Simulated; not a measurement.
# Ru4Ga4Lu4, PBE: a self-consistent calculation at fixed positions

Program: an electronic-structure code (development build), plane waves with its own PAW datasets. The cell is a known structure type with other elements put in, then strained and with its atoms displaced. It was generated, and needn't be a real material.

## Input

Lengths are in Å, energies in eV and positions fractional. Keys for the starting density, mixing and convergence are left out.

```yaml
crystal:
  lattice:
    - [6.902481, 0.013916, 0.001709]
    - [0.008626, 4.260782, 0.000769]
    - [0.001817, 0.001318, 7.272297]
  atoms:
    - { symbol: Ru, position: [0.178301, 0.251076, 0.566971] }
    - { symbol: Ru, position: [0.329019, 0.71757, 0.058537] }
    - { symbol: Ru, position: [0.61322, 0.230147, 0.954489] }
    - { symbol: Ru, position: [0.844634, 0.753791, 0.428949] }
    - { symbol: Ga, position: [0.797069, 0.245643, 0.581267] }
    - { symbol: Ga, position: [0.730113, 0.685701, 0.138604] }
    - { symbol: Ga, position: [0.278065, 0.290334, 0.880835] }
    - { symbol: Ga, position: [0.196919, 0.688049, 0.408086] }
    - { symbol: Lu, position: [0.471543, 0.29979, 0.328998] }
    - { symbol: Lu, position: [0.030414, 0.751402, 0.78668] }
    - { symbol: Lu, position: [0.991889, 0.232889, 0.173568] }
    - { symbol: Lu, position: [0.489255, 0.758647, 0.674271] }
kpoints:
  mp_grid: { grid: [3, 4, 3], shift: [0.5, 0.0, 0.5] }
magnetization:
  spin_polarized: false
scf:
  occupations: { method: fermi_dirac }
  lower_state_search: "off"
hamiltonian:
  pseudopotentials: { kind: paw }
  xc: pbe
basis:
  ecutwfc: 420
```

## Result

- Free energy: -97579.4872 eV per cell, -8131.6239 eV per atom (its zero depends on the PAW datasets)
- Energy extrapolated to zero smearing: -97579.3300 eV per cell
- Valence electrons: 216
- k-points at the start of the run: 19
- Spin: not polarised

Electrons near each atom are the smooth valence density's integral over a sphere (radii in Å: Ru 1.40, Ga 1.40, Lu 1.40). The spheres may overlap, only waves up to 11 Å⁻¹ are summed, and the values aren't ionic charges.

| Atom | Electrons |
|---|---|
| Ru 1 | 15.58 |
| Ru 2 | 15.24 |
| Ru 3 | 15.13 |
| Ru 4 | 15.46 |
| Ga 5 | 12.39 |
| Ga 6 | 12.53 |
| Ga 7 | 12.86 |
| Ga 8 | 12.83 |
| Lu 9 | 23.12 |
| Lu 10 | 23.06 |
| Lu 11 | 22.97 |
| Lu 12 | 22.97 |

Long-wave Fourier components of the smooth valence density, as its integral over the cell times exp(-iG·r), in electrons:

| h k l | d, Å | Re | Im |
|---|---|---|---|
| 0 0 1 | 7.272 | -8.53 | -0.97 |
| 1 0 0 | 6.902 | 0.33 | -12.9 |
| 1 0 1 | 5.008 | 9.53 | -1.99 |
| 1 0 -1 | 5.005 | -12.2 | 0.10 |
| 0 1 0 | 4.261 | -14.3 | -0.41 |
| 0 1 1 | 3.677 | -27.0 | 4.06 |
| 0 1 -1 | 3.676 | 28.7 | -14.1 |
| 0 0 2 | 3.636 | -8.52 | -7.03 |
| 1 1 0 | 3.632 | 6.63 | 10.8 |
| 1 -1 0 | 3.619 | 7.05 | 2.74 |
| 2 0 0 | 3.451 | 21.5 | 4.24 |
| 1 1 1 | 3.250 | 4.44 | -5.64 |
| 1 1 -1 | 3.249 | 8.42 | -1.44 |
| 1 -1 -1 | 3.240 | -5.64 | 12.4 |

This state isn't known to be the ground state.
